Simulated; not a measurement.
# O4Na2Mn2, a composed functional: a self-consistent calculation at fixed positions

Program: an electronic-structure code (development build), plane waves with its own PAW datasets. The cell matches entry 1527537 of the Crystallography Open Database, at 1.026 times its volume per atom.

## Input

Lengths are in Å, energies in eV and positions fractional. Keys for the starting density, mixing and convergence are left out.

```yaml
crystal:
  lattice:
    - [2.88401744, 0.0, 0.0]
    - [0.0, 6.39346014, 0.0]
    - [0.0, 0.0, 4.82687074]
  atoms:
    - { symbol: O, position: [0.25, 0.172, 0.75] }
    - { symbol: O, position: [0.75, 0.828, 0.25] }
    - { symbol: Na, position: [0.25, 0.133, 0.25] }
    - { symbol: Na, position: [0.75, 0.867, 0.75] }
    - { symbol: O, position: [0.25, 0.582, 0.75] }
    - { symbol: O, position: [0.75, 0.418, 0.25] }
    - { symbol: Mn, position: [0.25, 0.6265, 0.25] }
    - { symbol: Mn, position: [0.75, 0.3735, 0.75] }
kpoints:
  mp_grid: { grid: [6, 3, 4], shift: [0.5, 0.0, 0.5] }
magnetization:
  spin_polarized: false
scf:
  occupations: { method: fermi_dirac }
  lower_state_search: "off"
hamiltonian:
  pseudopotentials: { kind: paw }
  xc:
    exchange: { pbe: { weight: 1.0, kappa: 0.807, mu: 0.208 } }
    correlation: lda
total_charge: 2
basis:
  ecutwfc: 420
```

## Result

- Free energy: -13151.5852 eV per cell, -1643.9481 eV per atom (its zero depends on the PAW datasets)
- Energy extrapolated to zero smearing: -13151.4115 eV per cell
- Valence electrons: 70
- k-points at the start of the run: 12
- Spin: not polarised

Electrons near each atom are the smooth valence density's integral over a sphere (radii in Å: O 0.95, Na 1.40, Mn 1.40). The spheres may overlap, only waves up to 11 Å⁻¹ are summed, and the values aren't ionic charges.

| Atom | Electrons |
|---|---|
| O 1 | 5.52 |
| O 2 | 5.52 |
| Na 3 | 8.36 |
| Na 4 | 8.36 |
| O 5 | 5.54 |
| O 6 | 5.54 |
| Mn 7 | 14.65 |
| Mn 8 | 14.65 |

Long-wave Fourier components of the smooth valence density, as its integral over the cell times exp(-iG·r), in electrons:

| h k l | d, Å | Re | Im |
|---|---|---|---|
| 0 1 0 | 6.394 | -12.3 | 0.00 |
| 0 1 1 | 3.852 | 9.53 | 0.00 |
| 0 1 -1 | 3.852 | -9.53 | 0.00 |
| 0 2 0 | 3.197 | -2.22 | 0.00 |
| 0 2 1 | 2.665 | -17.8 | 0.00 |
| 0 2 -1 | 2.665 | 17.8 | 0.00 |
| 1 1 0 | 2.629 | 0.83 | 0.00 |
| 1 -1 0 | 2.629 | -0.83 | 0.00 |
| 1 0 1 | 2.476 | -15.0 | 0.00 |
| 1 0 -1 | 2.476 | 15.0 | 0.00 |
| 0 0 2 | 2.413 | -44.7 | 0.00 |
| 1 1 1 | 2.309 | 1.14 | 0.00 |
| 1 1 -1 | 2.309 | -1.14 | 0.00 |
| 1 -1 1 | 2.309 | 1.14 | 0.00 |

This state isn't known to be the ground state.
